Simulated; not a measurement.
# Bi2Tb, a composed functional: a self-consistent calculation at fixed positions

Program: an electronic-structure code (development build), plane waves with its own PAW datasets. The cell is a known structure type with other elements put in, at an estimated volume. It was generated, and needn't be a real material.

## Input

Lengths are in Å, energies in eV and positions fractional. Keys for the starting density, mixing and convergence are left out.

```yaml
crystal:
  lattice:
    - [4.468349, 0.0, 0.0]
    - [-2.234174, 3.869704, 0.0]
    - [0.0, 0.0, 4.815642]
  atoms:
    - { symbol: Bi, position: [0.3333, 0.6667, 0.5] }
    - { symbol: Bi, position: [0.6666, 0.3333, 0.5] }
    - { symbol: Tb, position: [0.0, 0.0, 0.0] }
kpoints:
  mp_grid: { grid: [5, 5, 4], shift: [0.0, 0.0, 0.5] }
magnetization:
  spin_polarized: false
scf:
  occupations: { method: fermi_dirac }
  lower_state_search: "off"
hamiltonian:
  pseudopotentials: { kind: paw }
  xc:
    exchange: { pbe: { weight: 1.0, kappa: 0.492, mu: 0.1537 } }
    correlation: pbesol
basis:
  ecutwfc: 420
```

## Result

- Free energy: -34436.6229 eV per cell, -11478.8743 eV per atom (its zero depends on the PAW datasets)
- Energy extrapolated to zero smearing: -34436.1920 eV per cell
- Valence electrons: 49
- k-points at the start of the run: 18
- Spin: not polarised

Electrons near each atom are the smooth valence density's integral over a sphere (radii in Å: Bi 1.40, Tb 1.40). The spheres may overlap, only waves up to 11 Å⁻¹ are summed, and the values aren't ionic charges.

| Atom | Electrons |
|---|---|
| Bi 1 | 13.34 |
| Bi 2 | 13.34 |
| Tb 3 | 16.87 |

Long-wave Fourier components of the smooth valence density, as its integral over the cell times exp(-iG·r), in electrons:

| h k l | d, Å | Re | Im |
|---|---|---|---|
| 0 0 1 | 4.816 | -7.55 | 0.00 |
| 0 1 0 | 3.870 | 3.75 | 0.00 |
| 1 0 0 | 3.870 | 3.75 | 0.00 |
| 1 -1 0 | 3.870 | 3.75 | 0.00 |
| 0 1 1 | 3.017 | 19.6 | 0.00 |
| 0 1 -1 | 3.017 | 19.6 | 0.00 |
| 1 0 1 | 3.017 | 19.6 | 0.00 |
| 1 0 -1 | 3.017 | 19.6 | 0.00 |
| 1 -1 1 | 3.017 | 19.6 | 0.00 |
| 1 -1 -1 | 3.017 | 19.6 | 0.00 |
| 0 0 2 | 2.408 | 21.5 | 0.00 |
| 1 1 0 | 2.234 | 19.6 | 0.00 |
| 1 -2 0 | 2.234 | 19.6 | 0.00 |
| 2 -1 0 | 2.234 | 19.6 | 0.01 |

This state isn't known to be the ground state.
